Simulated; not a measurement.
# Zn4Y4Sn4, PBEsol: a self-consistent calculation at fixed positions

Program: an electronic-structure code (development build), plane waves with its own PAW datasets. The cell is a known structure type with other elements put in, then strained and with its atoms displaced. It was generated, and needn't be a real material.

## Input

Lengths are in Å, energies in eV and positions fractional. Keys for the starting density, mixing and convergence are left out.

```yaml
crystal:
  lattice:
    - [7.817676, -0.021903, 0.058769]
    - [-0.012986, 4.688882, 0.038849]
    - [0.065349, 0.072862, 9.018111]
  atoms:
    - { symbol: Zn, position: [0.650468, 0.252313, 0.06212] }
    - { symbol: Zn, position: [0.850909, 0.758967, 0.572818] }
    - { symbol: Zn, position: [0.148877, 0.248905, 0.432481] }
    - { symbol: Zn, position: [0.360824, 0.765846, 0.947748] }
    - { symbol: "Y", position: [0.516204, 0.236318, 0.678001] }
    - { symbol: "Y", position: [0.98174, 0.750024, 0.194639] }
    - { symbol: "Y", position: [0.025956, 0.261291, 0.822358] }
    - { symbol: "Y", position: [0.485239, 0.750252, 0.320584] }
    - { symbol: Sn, position: [0.277323, 0.248357, 0.11012] }
    - { symbol: Sn, position: [0.234151, 0.742929, 0.62023] }
    - { symbol: Sn, position: [0.770993, 0.246044, 0.382644] }
    - { symbol: Sn, position: [0.729057, 0.737117, 0.888321] }
kpoints:
  mp_grid: { grid: [3, 4, 2], shift: [0.5, 0.5, 0.0] }
magnetization:
  spin_polarized: false
scf:
  occupations: { method: fermi_dirac }
  lower_state_search: "off"
hamiltonian:
  pseudopotentials: { kind: paw }
  xc: pbesol
basis:
  ecutwfc: 420
```

## Result

- Free energy: -52107.3270 eV per cell, -4342.2772 eV per atom (its zero depends on the PAW datasets)
- Energy extrapolated to zero smearing: -52107.1962 eV per cell
- Valence electrons: 148
- k-points at the start of the run: 12
- Spin: not polarised

Electrons near each atom are the smooth valence density's integral over a sphere (radii in Å: Zn 1.40, Y 1.40, Sn 1.40). The spheres may overlap, only waves up to 11 Å⁻¹ are summed, and the values aren't ionic charges.

| Atom | Electrons |
|---|---|
| Zn 1 | 11.02 |
| Zn 2 | 10.99 |
| Zn 3 | 10.99 |
| Zn 4 | 11.04 |
| Y 5 | 8.72 |
| Y 6 | 8.70 |
| Y 7 | 8.71 |
| Y 8 | 8.72 |
| Sn 9 | 12.25 |
| Sn 10 | 12.26 |
| Sn 11 | 12.26 |
| Sn 12 | 12.24 |

Long-wave Fourier components of the smooth valence density, as its integral over the cell times exp(-iG·r), in electrons:

| h k l | d, Å | Re | Im |
|---|---|---|---|
| 0 0 1 | 9.016 | 0.70 | -0.50 |
| 1 0 0 | 7.817 | -1.47 | 0.16 |
| 1 0 1 | 5.950 | -14.2 | -0.05 |
| 1 0 -1 | 5.863 | -14.7 | -0.12 |
| 0 1 0 | 4.688 | 0.65 | -0.06 |
| 0 0 2 | 4.508 | 13.7 | -0.33 |
| 0 1 1 | 4.188 | -17.5 | -0.72 |
| 0 1 -1 | 4.132 | 16.2 | 0.15 |
| 1 -1 0 | 4.031 | -0.40 | -0.12 |
| 1 1 0 | 4.011 | -1.99 | -0.97 |
| 1 0 2 | 3.931 | -17.7 | 1.22 |
| 2 0 0 | 3.909 | -22.7 | 0.98 |
| 1 0 -2 | 3.881 | 11.9 | -2.15 |
| 1 1 1 | 3.694 | -3.10 | -4.75 |

This state isn't known to be the ground state.
